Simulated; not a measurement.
# Be2As, BLYP: a self-consistent calculation at fixed positions

Program: an electronic-structure code (development build), plane waves with its own PAW datasets. The system is an isolated atom, molecule or cluster in a periodic box.

## Input

Lengths are in Å, energies in eV and positions fractional. Keys for the starting density, mixing and convergence are left out.

```yaml
crystal:
  lattice:
    - [10.829081, 0.0, 0.0]
    - [0.0, 10.829081, 0.0]
    - [0.0, 0.0, 10.829081]
  atoms:
    - { symbol: Be, position: [0.5, 0.5, 0.5] }
    - { symbol: As, position: [0.336780402, 0.5, 0.620053026] }
    - { symbol: Be, position: [0.336780402, 0.336780402, 0.5] }
kpoints:
  mp_grid: { grid: [1, 1, 1], shift: [0.0, 0.0, 0.0] }
magnetization:
  spin_polarized: false
scf:
  occupations: { method: fermi_dirac }
  lower_state_search: "off"
hamiltonian:
  pseudopotentials: { kind: paw }
  xc: blyp
total_charge: -1
basis:
  ecutwfc: 420
```

## Result

- Free energy: -5050.5798 eV per cell, -1683.5266 eV per atom (its zero depends on the PAW datasets)
- Energy extrapolated to zero smearing: -5050.5544 eV per cell
- Valence electrons: 20
- k-points at the start of the run: 1
- Spin: not polarised

Electrons near each atom are the smooth valence density's integral over a sphere (radii in Å: Be 1.31, As 1.40). The spheres may overlap, only waves up to 11 Å⁻¹ are summed, and the values aren't ionic charges.

| Atom | Electrons |
|---|---|
| Be 1 | 1.41 |
| As 2 | 13.98 |
| Be 3 | 1.41 |

Long-wave Fourier components of the smooth valence density, as its integral over the cell times exp(-iG·r), in electrons:

| h k l | d, Å | Re | Im |
|---|---|---|---|
| 0 0 1 | 10.829 | -14.6 | 10.1 |
| 0 1 0 | 10.829 | -17.7 | -1.65 |
| 1 0 0 | 10.829 | -10.6 | -14.3 |
| 0 1 1 | 7.657 | 12.8 | -8.30 |
| 0 1 -1 | 7.657 | 12.9 | 11.1 |
| 1 0 1 | 7.657 | 16.2 | 5.23 |
| 1 0 -1 | 7.657 | -0.45 | 15.3 |
| 1 1 0 | 7.657 | 8.28 | 13.7 |
| 1 -1 0 | 7.657 | 10.6 | 12.0 |
| 1 1 1 | 6.252 | -14.0 | -4.94 |
| 1 1 -1 | 6.252 | 2.09 | -14.7 |
| 1 -1 1 | 6.252 | -16.0 | -3.62 |
| 1 -1 -1 | 6.252 | 0.01 | -13.3 |
| 0 0 2 | 5.415 | 3.33 | -13.0 |

This state isn't known to be the ground state.
